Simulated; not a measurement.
# Ca4AuI2, PBE: a self-consistent calculation at fixed positions

Program: an electronic-structure code (development build), plane waves with its own PAW datasets. The cell is a known structure type with other elements put in, at an estimated volume. It was generated, and needn't be a real material.

## Input

Lengths are in Å, energies in eV and positions fractional. Keys for the starting density, mixing and convergence are left out.

```yaml
crystal:
  lattice:
    - [0.0, 4.890761, 0.0]
    - [4.890761, 0.0, 0.0]
    - [2.445381, 2.445381, -8.373656]
  atoms:
    - { symbol: Ca, position: [0.5, 0.0, 0.0] }
    - { symbol: Ca, position: [0.0, 0.5, 0.0] }
    - { symbol: Ca, position: [0.1429, 0.1429, 0.7142] }
    - { symbol: Ca, position: [0.8571, 0.8571, 0.2858] }
    - { symbol: Au, position: [0.0, 0.0, 0.0] }
    - { symbol: I, position: [0.3467, 0.3467, 0.3066] }
    - { symbol: I, position: [0.6533, 0.6533, 0.6934] }
kpoints:
  mp_grid: { grid: [4, 4, 2], shift: [0.5, 0.5, 0.5] }
magnetization:
  spin_polarized: false
scf:
  occupations: { method: gaussian, width: 0.0626 }
  lower_state_search: "off"
hamiltonian:
  pseudopotentials: { kind: paw }
  xc: pbe
basis:
  ecutwfc: 420
```

## Result

- Free energy: -35442.2325 eV per cell, -5063.1761 eV per atom (its zero depends on the PAW datasets)
- Energy extrapolated to zero smearing: -35442.2268 eV per cell
- Valence electrons: 93
- k-points at the start of the run: 10
- Spin: not polarised

Electrons near each atom are the smooth valence density's integral over a sphere (radii in Å: Ca 1.40, Au 1.40, I 1.40). The spheres may overlap, only waves up to 11 Å⁻¹ are summed, and the values aren't ionic charges.

| Atom | Electrons |
|---|---|
| Ca 1 | 8.96 |
| Ca 2 | 8.96 |
| Ca 3 | 8.71 |
| Ca 4 | 8.71 |
| Au 5 | 18.61 |
| I 6 | 15.11 |
| I 7 | 15.11 |

Long-wave Fourier components of the smooth valence density, as its integral over the cell times exp(-iG·r), in electrons:

| h k l | d, Å | Re | Im |
|---|---|---|---|
| 0 0 1 | 8.374 | 21.1 | 0.00 |
| 0 1 0 | 4.695 | 9.71 | 0.00 |
| 0 1 1 | 4.695 | 9.71 | 0.00 |
| 1 0 0 | 4.695 | 9.71 | 0.00 |
| 1 0 1 | 4.695 | 9.71 | 0.00 |
| 0 0 2 | 4.187 | -2.94 | 0.00 |
| 0 1 -1 | 3.679 | 25.0 | 0.00 |
| 1 0 -1 | 3.679 | 25.0 | 0.00 |
| 0 1 2 | 3.679 | 25.0 | 0.00 |
| 1 0 2 | 3.679 | 25.0 | 0.00 |
| 1 -1 0 | 3.458 | 35.7 | 0.00 |
| 1 1 1 | 3.458 | 35.7 | 0.00 |
| 1 1 0 | 3.196 | -9.58 | 0.00 |
| 1 -1 1 | 3.196 | -9.59 | 0.00 |

This state isn't known to be the ground state.
